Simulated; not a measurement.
# Pb2Br2O2H2, PBE: a self-consistent calculation at fixed positions

Program: an electronic-structure code (development build), plane waves with its own PAW datasets. The cell is a known structure type with other elements put in, then strained and with its atoms displaced. It was generated, and needn't be a real material.

## Input

Lengths are in Å, energies in eV and positions fractional. Keys for the starting density, mixing and convergence are left out.

```yaml
crystal:
  lattice:
    - [0.054974, 4.168613, 0.00745]
    - [5.836187, -2.009756, -0.081433]
    - [-2.170752, 2.04323, -6.712468]
  atoms:
    - { symbol: Pb, position: [0.189233, 0.106541, 0.762163] }
    - { symbol: Pb, position: [0.82053, 0.897165, 0.237875] }
    - { symbol: Br, position: [0.433857, 0.662689, 0.810355] }
    - { symbol: Br, position: [0.564664, 0.324228, 0.195739] }
    - { symbol: O, position: [0.188772, 0.800041, 0.415275] }
    - { symbol: O, position: [0.800256, 0.206684, 0.588755] }
    - { symbol: H, position: [0.124792, 0.635408, 0.407812] }
    - { symbol: H, position: [0.906019, 0.37915, 0.596429] }
kpoints:
  mp_grid: { grid: [5, 3, 3], shift: [0.5, 0.0, 0.5] }
magnetization:
  spin_polarized: false
scf:
  occupations: { method: fermi_dirac }
  lower_state_search: "off"
hamiltonian:
  pseudopotentials: { kind: paw }
  xc: pbe
basis:
  ecutwfc: 420
```

## Result

- Free energy: -30548.9885 eV per cell, -3818.6236 eV per atom (its zero depends on the PAW datasets)
- Energy extrapolated to zero smearing: -30548.9885 eV per cell
- Valence electrons: 56
- k-points at the start of the run: 23
- Spin: not polarised

Electrons near each atom are the smooth valence density's integral over a sphere (radii in Å: Pb 1.40, Br 1.40, O 0.95, H 0.66). The spheres may overlap, only waves up to 11 Å⁻¹ are summed, and the values aren't ionic charges.

| Atom | Electrons |
|---|---|
| Pb 1 | 11.72 |
| Pb 2 | 11.72 |
| Br 3 | 6.04 |
| Br 4 | 6.03 |
| O 5 | 5.78 |
| O 6 | 5.73 |
| H 7 | 1.09 |
| H 8 | 0.96 |

Long-wave Fourier components of the smooth valence density, as its integral over the cell times exp(-iG·r), in electrons:

| h k l | d, Å | Re | Im |
|---|---|---|---|
| 0 0 1 | 6.745 | -5.19 | 0.06 |
| 0 1 0 | 5.596 | 14.5 | -0.44 |
| 0 1 -1 | 5.122 | -13.0 | 0.61 |
| 1 0 0 | 3.894 | 4.20 | -0.23 |
| 1 -1 1 | 3.828 | 7.28 | 0.35 |
| 0 1 1 | 3.787 | 7.80 | -0.49 |
| 1 0 1 | 3.672 | 8.05 | -0.56 |
| 1 -1 0 | 3.631 | 6.96 | -0.72 |
| 0 0 2 | 3.372 | -16.7 | 0.10 |
| 0 1 -2 | 3.366 | 2.03 | 0.72 |
| 1 0 -1 | 3.135 | -16.5 | 0.41 |
| 1 -1 2 | 3.092 | -15.3 | 0.60 |
| 0 2 -1 | 2.910 | -14.5 | -0.40 |
| 1 1 0 | 2.888 | 9.61 | 0.47 |

This state isn't known to be the ground state.
